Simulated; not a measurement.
# Ta6Sn2, r2SCAN: a self-consistent calculation at fixed positions

Program: an electronic-structure code (development build), plane waves with its own PAW datasets. The cell is a known structure type with other elements put in, at an estimated volume. It was generated, and needn't be a real material.

## Input

Lengths are in Å, energies in eV and positions fractional. Keys for the starting density, mixing and convergence are left out.

```yaml
crystal:
  lattice:
    - [5.254559, 0.0, 0.0]
    - [0.0, 5.254559, 0.0]
    - [0.0, 0.0, 5.254559]
  atoms:
    - { symbol: Ta, position: [0.25, 0.0, 0.5] }
    - { symbol: Ta, position: [0.5, 0.75, 0.0] }
    - { symbol: Ta, position: [0.75, 0.0, 0.5] }
    - { symbol: Ta, position: [0.5, 0.25, 0.0] }
    - { symbol: Ta, position: [0.0, 0.5, 0.75] }
    - { symbol: Ta, position: [0.0, 0.5, 0.25] }
    - { symbol: Sn, position: [0.0, 0.0, 0.0] }
    - { symbol: Sn, position: [0.5, 0.5, 0.5] }
kpoints:
  mp_grid: { grid: [4, 4, 4], shift: [0.5, 0.5, 0.5] }
magnetization:
  spin_polarized: false
scf:
  occupations: { method: fermi_dirac }
  lower_state_search: "off"
hamiltonian:
  pseudopotentials: { kind: paw }
  xc: r2scan
basis:
  ecutwfc: 500
```

## Result

- Free energy: -71743.9560 eV per cell, -8967.9945 eV per atom (its zero depends on the PAW datasets)
- Energy extrapolated to zero smearing: -71743.8222 eV per cell
- Valence electrons: 106
- k-points at the start of the run: 4
- Spin: not polarised

Electrons near each atom are the smooth valence density's integral over a sphere (radii in Å: Ta 1.40, Sn 1.40). The spheres may overlap, only waves up to 11 Å⁻¹ are summed, and the values aren't ionic charges.

| Atom | Electrons |
|---|---|
| Ta 1 | 11.34 |
| Ta 2 | 11.34 |
| Ta 3 | 11.34 |
| Ta 4 | 11.34 |
| Ta 5 | 11.34 |
| Ta 6 | 11.34 |
| Sn 7 | 12.66 |
| Sn 8 | 12.66 |

Long-wave Fourier components of the smooth valence density, as its integral over the cell times exp(-iG·r), in electrons:

| h k l | d, Å | Re | Im |
|---|---|---|---|
| 0 1 1 | 3.716 | 2.77 | 0.00 |
| 0 1 -1 | 3.716 | 2.77 | 0.00 |
| 1 0 1 | 3.716 | 2.77 | 0.00 |
| 1 0 -1 | 3.716 | 2.77 | 0.00 |
| 1 1 0 | 3.716 | 2.77 | 0.00 |
| 1 -1 0 | 3.716 | 2.77 | 0.00 |
| 0 0 2 | 2.627 | 25.6 | 0.00 |
| 0 2 0 | 2.627 | 25.6 | 0.00 |
| 2 0 0 | 2.627 | 25.6 | 0.00 |
| 0 1 2 | 2.350 | 18.4 | 0.00 |
| 0 1 -2 | 2.350 | 18.4 | 0.00 |
| 0 2 1 | 2.350 | -18.4 | 0.00 |
| 0 2 -1 | 2.350 | -18.4 | 0.00 |
| 1 0 2 | 2.350 | -18.4 | 0.00 |

This state isn't known to be the ground state.
